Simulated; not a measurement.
# YbS2Rb, PBE with spin-orbit coupling: a self-consistent calculation at fixed positions

Program: an electronic-structure code (development build), plane waves with its own PAW datasets. The cell is a known structure type with other elements put in, at an estimated volume. It was generated, and needn't be a real material.

## Input

Lengths are in Å, energies in eV and positions fractional. Keys for the starting density, mixing and convergence are left out.

```yaml
crystal:
  lattice:
    - [2.037489, 3.529031, 0.0]
    - [-2.037489, 3.529031, 0.0]
    - [-2.037489, 1.17634, 7.615286]
  atoms:
    - { symbol: Yb, position: [0.5, 0.0, 0.5], spin: 1, spin_axis: [-0.25563, 0.14759, 0.95544] }
    - { symbol: S, position: [0.2315, 0.537, 0.6945] }
    - { symbol: S, position: [0.7685, 0.463, 0.3055] }
    - { symbol: Rb, position: [0.0, 0.0, 0.0] }
kpoints:
  mp_grid: { grid: [5, 5, 3], shift: [0.0, 0.0, 0.0] }
magnetization:
  noncollinear: true
  spin_orbit: true
scf:
  occupations: { method: fermi_dirac }
hamiltonian:
  pseudopotentials: { kind: paw_fr }
  xc: pbe
basis:
  ecutwfc: 420
```

## Result

- Free energy: -18889.5153 eV per cell, -4722.3788 eV per atom (its zero depends on the PAW datasets)
- Energy extrapolated to zero smearing: -18889.4205 eV per cell
- Valence electrons: 45
- k-points at the start of the run: 38
- Spin: spinor wavefunctions
- Total spin moment of the cell: about (0.0, 0.0, 0.2) μB

Electrons near each atom are the smooth valence density's integral over a sphere (radii in Å: Yb 1.40, S 1.32, Rb 1.40). The spheres may overlap, only waves up to 11 Å⁻¹ are summed, and the values aren't ionic charges. The spin moments are the program's own, under a smooth weight round each atom that overlaps its neighbours', so an atom can show some of a neighbour's spin and they needn't add up to the total.

| Atom | Electrons | Spin moment (x, y, z), μB |
|---|---|---|
| Yb 1 | 21.89 | -0.01, 0.00, 0.13 |
| S 2 | 5.34 | 0.00, 0.00, 0.02 |
| S 3 | 5.34 | 0.00, 0.00, 0.02 |
| Rb 4 | 7.49 | 0.00, 0.00, 0.00 |

Long-wave Fourier components of the smooth valence density, as the integral over the cell of the density times exp(-iG·r), in electrons:

| h k l | d, Å | Re | Im |
|---|---|---|---|
| 0 0 1 | 7.615 | -18.2 | 0.00 |
| 0 0 2 | 3.808 | 18.0 | 0.00 |
| 0 1 1 | 3.488 | -11.9 | 0.00 |
| 1 0 0 | 3.488 | -11.9 | 0.00 |
| 1 1 0 | 3.488 | -11.9 | 0.00 |
| 0 1 0 | 3.372 | 15.9 | 0.00 |
| 1 0 -1 | 3.372 | 15.9 | 0.00 |
| 1 1 1 | 3.372 | 15.9 | 0.00 |
| 0 1 2 | 3.002 | 25.3 | 0.00 |
| 1 0 1 | 3.002 | 25.3 | 0.00 |
| 1 1 -1 | 3.002 | 25.3 | 0.00 |
| 0 1 -1 | 2.793 | -9.29 | 0.00 |
| 1 0 -2 | 2.793 | -9.29 | 0.00 |
| 1 1 2 | 2.793 | -9.29 | 0.00 |

This state isn't known to be the ground state.
